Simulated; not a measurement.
# Bi2V2O8, r2SCAN: a self-consistent calculation at fixed positions

Program: an electronic-structure code (development build), plane waves with its own PAW datasets. The cell is a slab in vacuum. It was generated, and needn't be a real material.

## Input

Lengths are in Å, energies in eV and positions fractional. Keys for the starting density, mixing and convergence are left out.

```yaml
crystal:
  lattice:
    - [10.039755, 0.0, 0.0]
    - [-0.837152, -6.832261, 0.0]
    - [0.0, 0.0, 10.558761]
  atoms:
    - { symbol: Bi, position: [0.345041, 0.12448, 0.146431] }
    - { symbol: Bi, position: [0.988314, 0.309814, 0.194045] }
    - { symbol: V, position: [0.064984, 0.810255, 0.043645] }
    - { symbol: V, position: [0.709549, 0.991395, 0.090903] }
    - { symbol: O, position: [0.23524, 0.851397, 0.066436] }
    - { symbol: O, position: [0.977971, 0.576709, 0.043742] }
    - { symbol: O, position: [0.513736, 0.970982, 0.065805] }
    - { symbol: O, position: [0.786068, 0.218329, 0.074234] }
    - { symbol: O, position: [0.35238, 0.516145, 0.185987] }
    - { symbol: O, position: [0.149104, 0.24124, 0.015139] }
    - { symbol: O, position: [0.001248, 0.956897, 0.155038] }
    - { symbol: O, position: [0.613213, 0.541574, 0.108259] }
kpoints:
  mp_grid: { grid: [2, 3, 1], shift: [0.0, 0.0, 0.0] }
magnetization:
  spin_polarized: false
scf:
  occupations: { method: fermi_dirac }
  lower_state_search: "off"
hamiltonian:
  pseudopotentials: { kind: paw }
  xc: r2scan
basis:
  ecutwfc: 500
```

## Result

- Free energy: -35185.8113 eV per cell, -2932.1509 eV per atom (its zero depends on the PAW datasets)
- Energy extrapolated to zero smearing: -35185.5906 eV per cell
- Valence electrons: 104
- k-points at the start of the run: 4
- Spin: not polarised

Electrons near each atom are the smooth valence density's integral over a sphere (radii in Å: Bi 1.40, V 1.40, O 0.95). The spheres may overlap, only waves up to 11 Å⁻¹ are summed, and the values aren't ionic charges.

| Atom | Electrons |
|---|---|
| Bi 1 | 12.46 |
| Bi 2 | 12.40 |
| V 3 | 13.72 |
| V 4 | 12.57 |
| O 5 | 5.67 |
| O 6 | 5.63 |
| O 7 | 5.51 |
| O 8 | 5.66 |
| O 9 | 5.22 |
| O 10 | 5.34 |
| O 11 | 5.65 |
| O 12 | 5.18 |

Long-wave Fourier components of the smooth valence density, as its integral over the cell times exp(-iG·r), in electrons:

| h k l | d, Å | Re | Im |
|---|---|---|---|
| 0 0 1 | 10.559 | 73.6 | -57.7 |
| 1 0 0 | 9.965 | 16.9 | -8.03 |
| 1 0 1 | 7.247 | 6.98 | -10.4 |
| 1 0 -1 | 7.247 | 16.1 | 2.87 |
| 0 1 0 | 6.832 | 19.2 | -8.91 |
| 1 -1 0 | 5.985 | -6.71 | -0.27 |
| 0 1 1 | 5.736 | 6.60 | -7.82 |
| 0 1 -1 | 5.736 | 28.9 | 8.66 |
| 1 1 0 | 5.340 | -2.77 | 0.04 |
| 0 0 2 | 5.279 | 18.0 | -65.2 |
| 1 -1 1 | 5.207 | -3.03 | -4.71 |
| 1 -1 -1 | 5.207 | -12.0 | -6.26 |
| 2 0 0 | 4.983 | 8.49 | -4.36 |
| 1 1 1 | 4.765 | -4.76 | 5.26 |

This state isn't known to be the ground state.
